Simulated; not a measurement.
# Sr2F8Cu2, a composed functional: a self-consistent calculation at fixed positions

Program: an electronic-structure code (development build), plane waves with its own PAW datasets. The cell matches entry 1534089 of the Crystallography Open Database, at 0.981 times its volume per atom.

## Input

Lengths are in Å, energies in eV and positions fractional. Keys for the starting density, mixing and convergence are left out.

```yaml
crystal:
  lattice:
    - [-2.80373545, 2.80373545, 5.30240381]
    - [2.80373545, -2.80373545, 5.30240381]
    - [2.80373545, 2.80373545, -5.30240381]
  atoms:
    - { symbol: Sr, position: [0.25, 0.25, 0.0] }
    - { symbol: Sr, position: [0.75, 0.75, 0.0] }
    - { symbol: F, position: [0.7878, 0.2878, 0.8296] }
    - { symbol: F, position: [0.2878, 0.4582, 0.5] }
    - { symbol: F, position: [0.4582, 0.9582, 0.1704] }
    - { symbol: F, position: [0.9582, 0.7878, 0.5] }
    - { symbol: F, position: [0.7122, 0.5418, 0.5] }
    - { symbol: F, position: [0.2122, 0.7122, 0.1704] }
    - { symbol: F, position: [0.0418, 0.2122, 0.5] }
    - { symbol: F, position: [0.5418, 0.0418, 0.8296] }
    - { symbol: Cu, position: [0.5, 0.0, 0.5] }
    - { symbol: Cu, position: [0.0, 0.5, 0.5] }
kpoints:
  mp_grid: { grid: [4, 4, 5], shift: [0.0, 0.0, 0.5] }
magnetization:
  spin_polarized: false
scf:
  occupations: { method: cold, width: 0.1011 }
  lower_state_search: "off"
hamiltonian:
  pseudopotentials: { kind: paw }
  xc: { exchange: r2scan, correlation: pbe }
basis:
  ecutwfc: 500
```

## Result

- Free energy: -26860.8545 eV per cell, -2238.4045 eV per atom (its zero depends on the PAW datasets)
- Energy extrapolated to zero smearing: -26860.8429 eV per cell
- Valence electrons: 114
- k-points at the start of the run: 27
- Spin: not polarised

Electrons near each atom are the smooth valence density's integral over a sphere (radii in Å: Sr 1.40, F 0.96, Cu 1.40). The spheres may overlap, only waves up to 11 Å⁻¹ are summed, and the values aren't ionic charges.

| Atom | Electrons |
|---|---|
| Sr 1 | 8.03 |
| Sr 2 | 8.03 |
| F 3 | 6.78 |
| F 4 | 6.78 |
| F 5 | 6.78 |
| F 6 | 6.78 |
| F 7 | 6.78 |
| F 8 | 6.78 |
| F 9 | 6.78 |
| F 10 | 6.78 |
| Cu 11 | 19.40 |
| Cu 12 | 19.40 |

Long-wave Fourier components of the smooth valence density, as its integral over the cell times exp(-iG·r), in electrons:

| h k l | d, Å | Re | Im |
|---|---|---|---|
| 1 1 -1 | 5.302 | 20.7 | 0.00 |
| 0 0 1 | 3.965 | -32.6 | 0.00 |
| 1 -1 0 | 3.965 | -32.6 | 0.00 |
| 2 0 -1 | 3.175 | -39.8 | 0.00 |
| 1 1 -2 | 3.175 | -39.8 | 0.00 |
| 0 2 -1 | 3.175 | -39.8 | 0.00 |
| 1 1 0 | 3.175 | -39.8 | 0.00 |
| 1 -1 1 | 2.804 | 16.1 | 0.00 |
| 1 -1 -1 | 2.804 | 16.1 | 0.00 |
| 2 2 -2 | 2.651 | -5.89 | 0.00 |
| 2 0 -2 | 2.479 | 18.5 | 0.00 |
| 0 2 0 | 2.479 | 18.5 | 0.00 |
| 0 2 -2 | 2.479 | 18.5 | 0.00 |
| 2 0 0 | 2.479 | 18.5 | 0.00 |

This state isn't known to be the ground state.
